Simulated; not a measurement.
# Te2Sn2U2, r2SCAN +U with spin-orbit coupling: a self-consistent calculation at fixed positions

Program: an electronic-structure code (development build), plane waves with its own PAW datasets. The cell matches entry 1537527 of the Crystallography Open Database, at 1.034 times its volume per atom.

## Input

Lengths are in Å, energies in eV and positions fractional. Keys for the starting density, mixing and convergence are left out.

```yaml
crystal:
  lattice:
    - [4.30688, 0.0, 0.0]
    - [0.0, 4.30688, 0.0]
    - [0.0, 0.0, 9.232654]
  atoms:
    - { symbol: Te, position: [0.0, 0.5, 0.6287] }
    - { symbol: Te, position: [0.5, 0.0, 0.3713] }
    - { symbol: Sn, position: [0.0, 0.0, 0.0] }
    - { symbol: Sn, position: [0.5, 0.5, 0.0] }
    - { symbol: U, position: [0.0, 0.5, 0.2734], spin: 2, spin_axis: [0.0, 0.0, 1.0] }
    - { symbol: U, position: [0.5, 0.0, 0.7266], spin: -2, spin_axis: [0.0, 0.0, 1.0] }
kpoints:
  mp_grid: { grid: [4, 4, 2], shift: [0.0, 0.0, 0.5] }
magnetization:
  noncollinear: true
  spin_orbit: true
scf:
  occupations: { method: fermi_dirac }
hamiltonian:
  pseudopotentials: { kind: paw_fr }
  xc: r2scan
  hubbard:
    projectors: all-electron-ortho-atomic
    sites: [{ species: U, l: f, u_eff: 3.27 }]
basis:
  ecutwfc: 500
```

## Result

- Free energy: -54165.6835 eV per cell, -9027.6139 eV per atom (its zero depends on the PAW datasets)
- Energy extrapolated to zero smearing: -54165.6340 eV per cell
- Valence electrons: 88
- k-points at the start of the run: 32 (the crystal's symmetry wasn't imposed)
- Spin: spinor wavefunctions
- Total spin moment of the cell: about (0.0, 0.0, 0.0) μB

Electrons near each atom are the smooth valence density's integral over a sphere (radii in Å: Te 1.40, Sn 1.40, U 1.40). The spheres may overlap, only waves up to 11 Å⁻¹ are summed, and the values aren't ionic charges. The spin moments are the program's own, under a smooth weight round each atom that overlaps its neighbours', so an atom can show some of a neighbour's spin and they needn't add up to the total.

| Atom | Electrons | Spin moment (x, y, z), μB |
|---|---|---|
| Te 1 | 14.27 | 0.00, 0.00, 0.02 |
| Te 2 | 14.27 | 0.00, 0.00, -0.02 |
| Sn 3 | 12.32 | 0.00, 0.00, 0.00 |
| Sn 4 | 12.32 | 0.00, 0.00, 0.00 |
| U 5 | 10.88 | 0.00, 0.00, 2.25 |
| U 6 | 10.88 | 0.00, 0.00, -2.25 |

Eigenvalues of the Hubbard occupation matrices (spin and orbital together):

- U 5 5f: 0.01 0.01 0.01 0.01 0.01 0.01 0.01 0.02 0.02 0.02 0.02 0.94 0.95 0.97
- U 6 5f: 0.01 0.01 0.01 0.01 0.01 0.01 0.01 0.02 0.02 0.02 0.02 0.94 0.95 0.97

Long-wave Fourier components of the smooth valence density, as the integral over the cell of the density times exp(-iG·r), in electrons:

| h k l | d, Å | Re | Im |
|---|---|---|---|
| 0 0 1 | 9.233 | 1.80 | 0.00 |
| 0 0 2 | 4.616 | 2.96 | 0.00 |
| 0 1 1 | 3.903 | -0.02 | -1.14 |
| 0 1 -1 | 3.903 | 0.02 | 1.14 |
| 1 0 1 | 3.903 | 0.02 | 1.14 |
| 1 0 -1 | 3.903 | -0.02 | -1.14 |
| 0 1 2 | 3.149 | 0.00 | 16.2 |
| 0 1 -2 | 3.149 | 0.00 | -16.2 |
| 1 0 2 | 3.149 | 0.00 | -16.2 |
| 1 0 -2 | 3.149 | 0.00 | 16.2 |
| 0 0 3 | 3.078 | 35.8 | 0.00 |
| 1 1 0 | 3.045 | -13.8 | -0.04 |
| 1 -1 0 | 3.045 | -13.8 | 0.00 |
| 1 1 1 | 2.892 | 29.9 | 0.01 |

This state isn't known to be the ground state. An open f shell has many self-consistent states, and a run often ends in a higher one.
